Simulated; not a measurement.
# Fe4P2O10, PBE +U: a self-consistent calculation at fixed positions

Program: an electronic-structure code (development build), plane waves with its own PAW datasets. The cell matches entry 1545076 of the Crystallography Open Database, at 1.008 times its volume per atom.

## Input

Lengths are in Å, energies in eV and positions fractional. Keys for the starting density, mixing and convergence are left out.

```yaml
crystal:
  lattice:
    - [-2.67835225, 2.67835225, 6.25983424]
    - [2.67835225, -2.67835225, 6.25983424]
    - [2.67835225, 2.67835225, -6.25983424]
  atoms:
    - { symbol: Fe, position: [0.5, 0.5, 0.0] }
    - { symbol: Fe, position: [0.5, 0.0, 0.0] }
    - { symbol: Fe, position: [0.0, 0.5, 0.5] }
    - { symbol: Fe, position: [0.5, 0.5, 0.5] }
    - { symbol: P, position: [0.875, 0.125, 0.75] }
    - { symbol: P, position: [0.125, 0.875, 0.25] }
    - { symbol: O, position: [0.2963, 0.8077, 0.4886] }
    - { symbol: O, position: [0.8077, 0.8191, 0.5114] }
    - { symbol: O, position: [0.8191, 0.8077, 0.0114] }
    - { symbol: O, position: [0.8077, 0.2963, 0.9886] }
    - { symbol: O, position: [0.7037, 0.1923, 0.5114] }
    - { symbol: O, position: [0.1923, 0.7037, 0.0114] }
    - { symbol: O, position: [0.1809, 0.1923, 0.9886] }
    - { symbol: O, position: [0.1923, 0.1809, 0.4886] }
    - { symbol: O, position: [0.625, 0.375, 0.25] }
    - { symbol: O, position: [0.375, 0.625, 0.75] }
kpoints:
  mp_grid: { grid: [4, 4, 5], shift: [0.0, 0.0, 0.5] }
magnetization:
  spin_polarized: true
scf:
  occupations: { method: cold, width: 0.0115 }
hamiltonian:
  pseudopotentials: { kind: paw }
  xc: pbe
  hubbard:
    projectors: all-electron-ortho-atomic
    sites: [{ species: Fe, l: d, u_eff: 1.82 }]
basis:
  ecutwfc: 420
```

## Result

- Free energy: -25106.4894 eV per cell, -1569.1556 eV per atom (its zero depends on the PAW datasets)
- Energy extrapolated to zero smearing: -25106.4894 eV per cell
- Valence electrons: 134
- k-points at the start of the run: 42 (the crystal's symmetry wasn't imposed)
- Spin: collinear
- Total spin moment of the cell: about 0.0 μB

Electrons near each atom are the smooth valence density's integral over a sphere (radii in Å: Fe 1.40, P 1.39, O 0.95). The spheres may overlap, only waves up to 11 Å⁻¹ are summed, and the values aren't ionic charges. The spin moments are the program's own, from other spheres that don't overlap.

| Atom | Electrons | Spin moment, μB |
|---|---|---|
| Fe 1 | 15.60 | -3.65 |
| Fe 2 | 15.60 | 3.66 |
| Fe 3 | 15.60 | -3.66 |
| Fe 4 | 15.60 | 3.65 |
| P 5 | 9.90 | 0.00 |
| P 6 | 9.90 | 0.00 |
| O 7 | 5.95 | 0.08 |
| O 8 | 5.95 | -0.08 |
| O 9 | 5.95 | 0.08 |
| O 10 | 5.95 | -0.08 |
| O 11 | 5.95 | 0.08 |
| O 12 | 5.95 | -0.08 |
| O 13 | 5.95 | 0.08 |
| O 14 | 5.95 | -0.08 |
| O 15 | 5.69 | 0.00 |
| O 16 | 5.69 | 0.00 |

Long-wave Fourier components of the smooth valence density, as its integral over the cell times exp(-iG·r), in electrons:

| h k l | d, Å | Re | Im |
|---|---|---|---|
| 0 1 0 | 4.925 | -21.5 | 0.00 |
| 0 1 -1 | 4.925 | 21.4 | 0.00 |
| 1 0 0 | 4.925 | -21.5 | 0.00 |
| 1 0 -1 | 4.925 | -21.4 | 0.00 |
| 1 2 -1 | 3.292 | -35.5 | 0.00 |
| 1 2 -2 | 3.292 | -35.5 | 0.00 |
| 2 1 -1 | 3.292 | 35.5 | 0.00 |
| 2 1 -2 | 3.292 | -35.5 | 0.00 |
| 0 2 -1 | 3.241 | -14.8 | 0.00 |
| 1 1 0 | 3.241 | 14.8 | 0.00 |
| 2 0 -1 | 3.241 | 14.8 | 0.00 |
| 1 1 -2 | 3.241 | -14.8 | 0.00 |
| 2 2 -2 | 3.130 | 37.7 | 0.00 |
| 1 -1 -1 | 2.678 | 10.9 | 0.00 |

This state isn't known to be the ground state.
